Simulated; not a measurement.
# As2Rh2La2, PBE with spin-orbit coupling: a self-consistent calculation at fixed positions

Program: an electronic-structure code (development build), plane waves with its own PAW datasets. The cell is strained, with displaced atoms. It was generated, and needn't be a real material.

## Input

Lengths are in Å, energies in eV and positions fractional. Keys for the starting density, mixing and convergence are left out.

```yaml
crystal:
  lattice:
    - [-0.172421, 4.133574, 0.049682]
    - [4.021574, -0.172421, 0.097159]
    - [1.75112, 1.89188, -7.11196]
  atoms:
    - { symbol: As, position: [0.996451, 0.003051, 0.00326] }
    - { symbol: As, position: [0.751565, 0.249902, 0.507225] }
    - { symbol: Rh, position: [0.165249, 0.143511, 0.671188], spin: 1, spin_axis: [0.23148, 0.25009, -0.94014] }
    - { symbol: Rh, position: [0.926497, 0.398726, 0.173146], spin: 1, spin_axis: [0.23148, 0.25009, -0.94014] }
    - { symbol: La, position: [0.576207, 0.576395, 0.849017] }
    - { symbol: La, position: [0.345806, 0.830109, 0.336796] }
kpoints:
  mp_grid: { grid: [5, 5, 3], shift: [0.5, 0.5, 0.0] }
magnetization:
  noncollinear: true
  spin_orbit: true
scf:
  occupations: { method: fermi_dirac }
hamiltonian:
  pseudopotentials: { kind: paw_fr }
  xc: pbe
basis:
  ecutwfc: 420
```

## Result

- Free energy: -35038.6447 eV per cell, -5839.7741 eV per atom (its zero depends on the PAW datasets)
- Energy extrapolated to zero smearing: -35038.5927 eV per cell
- Valence electrons: 86
- k-points at the start of the run: 75
- Spin: spinor wavefunctions, with every site's spin moment under 0.01 μB

Electrons near each atom are the smooth valence density's integral over a sphere (radii in Å: As 1.40, Rh 1.40, La 1.40). The spheres may overlap, only waves up to 11 Å⁻¹ are summed, and the values aren't ionic charges.

| Atom | Electrons |
|---|---|
| As 1 | 14.72 |
| As 2 | 14.59 |
| Rh 3 | 16.61 |
| Rh 4 | 16.70 |
| La 5 | 8.33 |
| La 6 | 8.33 |

Long-wave Fourier components of the smooth valence density, as its integral over the cell times exp(-iG·r), in electrons:

| h k l | d, Å | Re | Im |
|---|---|---|---|
| 0 0 1 | 7.177 | 0.41 | -0.12 |
| 1 0 0 | 3.990 | 21.4 | 4.48 |
| 1 0 1 | 3.933 | 20.5 | -5.49 |
| 0 1 0 | 3.910 | 6.97 | -21.8 |
| 0 1 1 | 3.811 | 3.41 | 20.8 |
| 0 0 2 | 3.589 | 4.56 | -12.1 |
| 1 0 -1 | 3.166 | 3.54 | 4.94 |
| 0 1 -1 | 3.150 | -4.34 | 1.53 |
| 1 0 2 | 3.081 | 2.25 | -5.02 |
| 1 -1 0 | 3.004 | 0.08 | 1.33 |
| 0 1 2 | 2.999 | -6.55 | -4.68 |
| 1 -1 1 | 2.788 | 16.7 | 24.4 |
| 1 1 1 | 2.758 | -0.06 | 1.74 |
| 1 -1 -1 | 2.754 | 10.5 | -20.8 |

This state isn't known to be the ground state.
